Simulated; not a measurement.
# O4N4Nb4, a composed functional: a self-consistent calculation at fixed positions

Program: an electronic-structure code (development build), plane waves with its own PAW datasets. The cell is strained, with displaced atoms. It was generated, and needn't be a real material.

## Input

Lengths are in Å, energies in eV and positions fractional. Keys for the starting density, mixing and convergence are left out.

```yaml
crystal:
  lattice:
    - [5.036971, 0.001281, 0.011925]
    - [0.001297, 5.098587, 0.011976]
    - [-0.922445, 0.011923, 5.183203]
  atoms:
    - { symbol: O, position: [0.036574, 0.330708, 0.328847] }
    - { symbol: O, position: [0.951569, 0.781201, 0.120373] }
    - { symbol: O, position: [0.947941, 0.683998, 0.622888] }
    - { symbol: O, position: [0.043939, 0.166096, 0.850998] }
    - { symbol: "N", position: [0.401192, 0.755988, 0.46181] }
    - { symbol: "N", position: [0.543888, 0.247234, 0.023301] }
    - { symbol: "N", position: [0.569375, 0.272374, 0.515952] }
    - { symbol: "N", position: [0.457506, 0.729341, 0.95872] }
    - { symbol: Nb, position: [0.291964, 0.056621, 0.218384] }
    - { symbol: Nb, position: [0.689915, 0.539947, 0.284585] }
    - { symbol: Nb, position: [0.742032, 0.95038, 0.784528] }
    - { symbol: Nb, position: [0.292119, 0.466456, 0.722407] }
kpoints:
  mp_grid: { grid: [4, 4, 4], shift: [0.5, 0.0, 0.5] }
magnetization:
  spin_polarized: false
scf:
  occupations: { method: gaussian, width: 0.2717 }
  lower_state_search: "off"
hamiltonian:
  pseudopotentials: { kind: paw }
  xc: { exchange: r2scan, correlation: pbe }
basis:
  ecutwfc: 500
```

## Result

- Free energy: -22078.7244 eV per cell, -1839.8937 eV per atom (its zero depends on the PAW datasets)
- Energy extrapolated to zero smearing: -22078.7244 eV per cell
- Valence electrons: 96
- k-points at the start of the run: 32
- Spin: not polarised

Electrons near each atom are the smooth valence density's integral over a sphere (radii in Å: O 0.95, N 1.02, Nb 1.40). The spheres may overlap, only waves up to 11 Å⁻¹ are summed, and the values aren't ionic charges.

| Atom | Electrons |
|---|---|
| O 1 | 5.78 |
| O 2 | 5.77 |
| O 3 | 5.84 |
| O 4 | 5.86 |
| N 5 | 5.03 |
| N 6 | 5.10 |
| N 7 | 5.08 |
| N 8 | 5.12 |
| Nb 9 | 11.57 |
| Nb 10 | 11.77 |
| Nb 11 | 11.69 |
| Nb 12 | 11.65 |

Long-wave Fourier components of the smooth valence density, as its integral over the cell times exp(-iG·r), in electrons:

| h k l | d, Å | Re | Im |
|---|---|---|---|
| 0 0 1 | 5.185 | 0.91 | -0.50 |
| 0 1 0 | 5.098 | -2.62 | 0.85 |
| 1 0 0 | 4.961 | -4.42 | -0.04 |
| 1 0 -1 | 3.941 | 1.21 | -1.88 |
| 0 1 1 | 3.644 | 8.84 | 1.40 |
| 0 1 -1 | 3.627 | 12.8 | -2.19 |
| 1 1 0 | 3.558 | -4.85 | 1.27 |
| 1 -1 0 | 3.553 | 9.70 | -1.26 |
| 1 0 1 | 3.310 | -0.43 | 2.09 |
| 1 -1 -1 | 3.122 | 28.5 | -1.66 |
| 1 1 -1 | 3.114 | 24.2 | -2.22 |
| 1 1 1 | 2.781 | -19.7 | 3.17 |
| 1 -1 1 | 2.772 | -15.5 | 3.46 |
| 0 0 2 | 2.593 | -12.3 | 1.24 |

This state isn't known to be the ground state.
